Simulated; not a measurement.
# Fe3PO7, PBE: a self-consistent calculation at fixed positions

Program: an electronic-structure code (development build), plane waves with its own PAW datasets. The cell is a slab in vacuum. It was generated, and needn't be a real material.

## Input

Lengths are in Å, energies in eV and positions fractional. Keys for the starting density, mixing and convergence are left out.

```yaml
crystal:
  lattice:
    - [7.85065, 0.0, 0.0]
    - [0.020445, -4.962152, 0.0]
    - [0.0, 0.0, 19.28712221]
  atoms:
    - { symbol: Fe, position: [0.522419, 0.516745, 0.44113657] }
    - { symbol: Fe, position: [0.913371, 0.505383, 0.44070857] }
    - { symbol: Fe, position: [0.715427, 0.045583, 0.50322635] }
    - { symbol: P, position: [0.220255, 0.922357, 0.49124817] }
    - { symbol: O, position: [0.218282, 0.050924, 0.55929143] }
    - { symbol: O, position: [0.901911, 0.267955, 0.5130253] }
    - { symbol: O, position: [0.532678, 0.26819, 0.51664985] }
    - { symbol: O, position: [0.715516, 0.723421, 0.45902246] }
    - { symbol: O, position: [0.371702, 0.75004, 0.4901313] }
    - { symbol: O, position: [0.064968, 0.747672, 0.48547489] }
    - { symbol: O, position: [0.225206, 0.125392, 0.44151879] }
kpoints:
  mp_grid: { grid: [3, 4, 1], shift: [0.0, 0.5, 0.0] }
magnetization:
  spin_polarized: false
scf:
  occupations: { method: fermi_dirac, width: 0.0233 }
  lower_state_search: "off"
hamiltonian:
  pseudopotentials: { kind: paw }
  xc: pbe
efield:
  axis: 3
  dipole_correction: true
basis:
  ecutwfc: 420
```

## Result

- Free energy: -18157.2251 eV per cell, -1650.6568 eV per atom (its zero depends on the PAW datasets)
- Energy extrapolated to zero smearing: -18157.1987 eV per cell
- Valence electrons: 95
- k-points at the start of the run: 6
- Spin: not polarised

Electrons near each atom are the smooth valence density's integral over a sphere (radii in Å: Fe 1.40, P 1.39, O 0.95). The spheres may overlap, only waves up to 11 Å⁻¹ are summed, and the values aren't ionic charges.

| Atom | Electrons |
|---|---|
| Fe 1 | 15.84 |
| Fe 2 | 15.89 |
| Fe 3 | 16.25 |
| P 4 | 11.68 |
| O 5 | 5.80 |
| O 6 | 5.51 |
| O 7 | 5.48 |
| O 8 | 5.66 |
| O 9 | 5.94 |
| O 10 | 5.89 |
| O 11 | 5.97 |

Long-wave Fourier components of the smooth valence density, as its integral over the cell times exp(-iG·r), in electrons:

| h k l | d, Å | Re | Im |
|---|---|---|---|
| 0 0 1 | 19.287 | -90.8 | -12.5 |
| 0 0 2 | 9.644 | 79.1 | 22.8 |
| 1 0 0 | 7.851 | -3.24 | 12.3 |
| 1 0 1 | 7.271 | 6.86 | -11.7 |
| 1 0 -1 | 7.271 | -0.46 | -12.8 |
| 0 0 3 | 6.429 | -62.1 | -29.2 |
| 1 0 2 | 6.088 | -9.67 | 11.0 |
| 1 0 -2 | 6.088 | 3.48 | 13.0 |
| 1 0 3 | 4.974 | 11.1 | -10.3 |
| 1 0 -3 | 4.974 | -5.26 | -12.7 |
| 0 1 0 | 4.962 | -4.49 | -0.81 |
| 0 0 4 | 4.822 | 43.0 | 30.8 |
| 0 1 1 | 4.806 | 6.48 | 11.1 |
| 0 1 -1 | 4.806 | 0.09 | -9.70 |

This state isn't known to be the ground state.
